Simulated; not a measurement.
# F24Pd3CuZn4, r2SCAN: a self-consistent calculation at fixed positions

Program: an electronic-structure code (development build), plane waves with its own PAW datasets. The cell is a crystal's, with a point defect. It was generated, and needn't be a real material.

## Input

Lengths are in Å, energies in eV and positions fractional. Keys for the starting density, mixing and convergence are left out.

```yaml
crystal:
  lattice:
    - [2.535162, 7.282331, -4.548248]
    - [-7.553566, 1.48687, 4.624009]
    - [2.534916, 1.516703, 4.642426]
  atoms:
    - { symbol: F, position: [0.558307, 0.311701, 0.985386] }
    - { symbol: F, position: [0.04136, 0.812105, 0.004737] }
    - { symbol: F, position: [0.041313, 0.336599, 0.530413] }
    - { symbol: F, position: [0.546844, 0.809968, 0.508718] }
    - { symbol: F, position: [0.196124, 0.110799, 0.871948] }
    - { symbol: F, position: [0.719982, 0.646612, 0.833174] }
    - { symbol: F, position: [0.663211, 0.11106, 0.350398] }
    - { symbol: F, position: [0.188089, 0.603615, 0.334463] }
    - { symbol: F, position: [0.858866, 0.456025, 0.160523] }
    - { symbol: F, position: [0.357822, 0.959762, 0.222903] }
    - { symbol: F, position: [0.35354, 0.449724, 0.710387] }
    - { symbol: F, position: [0.886744, 0.971819, 0.694482] }
    - { symbol: F, position: [0.447929, 0.185599, 0.495624] }
    - { symbol: F, position: [0.954509, 0.698356, 0.524016] }
    - { symbol: F, position: [0.958844, 0.180191, 0.99788] }
    - { symbol: F, position: [0.472552, 0.690058, 0.994998] }
    - { symbol: F, position: [0.810379, 0.376309, 0.669367] }
    - { symbol: F, position: [0.308384, 0.881344, 0.656033] }
    - { symbol: F, position: [0.308805, 0.366334, 0.186993] }
    - { symbol: F, position: [0.809437, 0.867039, 0.164556] }
    - { symbol: F, position: [0.108788, 0.052531, 0.291181] }
    - { symbol: F, position: [0.628136, 0.546643, 0.315029] }
    - { symbol: F, position: [0.630495, 0.067329, 0.835336] }
    - { symbol: F, position: [0.122496, 0.546496, 0.774778] }
    - { symbol: Pd, position: [0.005533, 0.011371, 0.977187] }
    - { symbol: Cu, position: [0.484513, 0.486438, 0.039639] }
    - { symbol: Pd, position: [0.500339, 0.002836, 0.512462] }
    - { symbol: Pd, position: [0.009884, 0.51705, 0.533119] }
    - { symbol: Zn, position: [0.247871, 0.255491, 0.499571] }
    - { symbol: Zn, position: [0.741214, 0.743927, 0.499853] }
    - { symbol: Zn, position: [0.768207, 0.261576, 0.976148] }
    - { symbol: Zn, position: [0.237019, 0.745864, 0.020881] }
kpoints:
  mp_grid: { grid: [2, 2, 4], shift: [0.0, 0.5, 0.0] }
magnetization:
  spin_polarized: false
scf:
  occupations: { method: fermi_dirac, width: 0.02 }
  lower_state_search: "off"
hamiltonian:
  pseudopotentials: { kind: paw }
  xc: r2scan
basis:
  ecutwfc: 500
```

## Result

- Free energy: -60306.2585 eV per cell, -1884.5706 eV per atom (its zero depends on the PAW datasets)
- Energy extrapolated to zero smearing: -60306.2441 eV per cell
- Valence electrons: 289
- k-points at the start of the run: 8
- Spin: not polarised

Electrons near each atom are the smooth valence density's integral over a sphere (radii in Å: F 0.96, Pd 1.40, Cu 1.40, Zn 1.40). The spheres may overlap, only waves up to 11 Å⁻¹ are summed, and the values aren't ionic charges.

| Atom | Electrons |
|---|---|
| F 1 | 6.64 |
| F 2 | 6.73 |
| F 3 | 6.83 |
| F 4 | 6.72 |
| F 5 | 6.81 |
| F 6 | 6.61 |
| F 7 | 6.86 |
| F 8 | 6.75 |
| F 9 | 6.66 |
| F 10 | 6.68 |
| F 11 | 6.65 |
| F 12 | 6.76 |
| F 13 | 6.74 |
| F 14 | 6.76 |
| F 15 | 6.86 |
| F 16 | 6.63 |
| F 17 | 6.75 |
| F 18 | 6.75 |
| F 19 | 6.78 |
| F 20 | 6.69 |
| F 21 | 6.73 |
| F 22 | 6.67 |
| F 23 | 6.69 |
| F 24 | 7.03 |
| Pd 25 | 19.04 |
| Cu 26 | 19.21 |
| Pd 27 | 18.62 |
| Pd 28 | 19.35 |
| Zn 29 | 11.11 |
| Zn 30 | 11.31 |
| Zn 31 | 11.61 |
| Zn 32 | 10.91 |

Long-wave Fourier components of the smooth valence density, as its integral over the cell times exp(-iG·r), in electrons:

| h k l | d, Å | Re | Im |
|---|---|---|---|
| 0 1 0 | 8.340 | -2.37 | -1.80 |
| 1 0 0 | 8.327 | 2.48 | -2.34 |
| 1 -1 0 | 7.370 | 2.48 | -2.58 |
| 0 0 1 | 5.474 | 2.06 | 4.67 |
| 1 1 0 | 5.051 | -2.00 | 3.79 |
| 0 1 1 | 4.732 | 1.95 | -3.79 |
| 1 0 -1 | 4.668 | 7.59 | -9.09 |
| 1 -1 -1 | 4.623 | 41.6 | 8.49 |
| 1 0 1 | 4.486 | -1.85 | 14.0 |
| 0 1 -1 | 4.435 | -2.37 | -6.92 |
| 1 -2 0 | 4.421 | -1.03 | -2.44 |
| 2 -1 0 | 4.416 | -0.15 | -1.24 |
| 1 -1 1 | 4.197 | 28.1 | -11.9 |
| 0 2 0 | 4.170 | 26.8 | -3.08 |

This state isn't known to be the ground state.
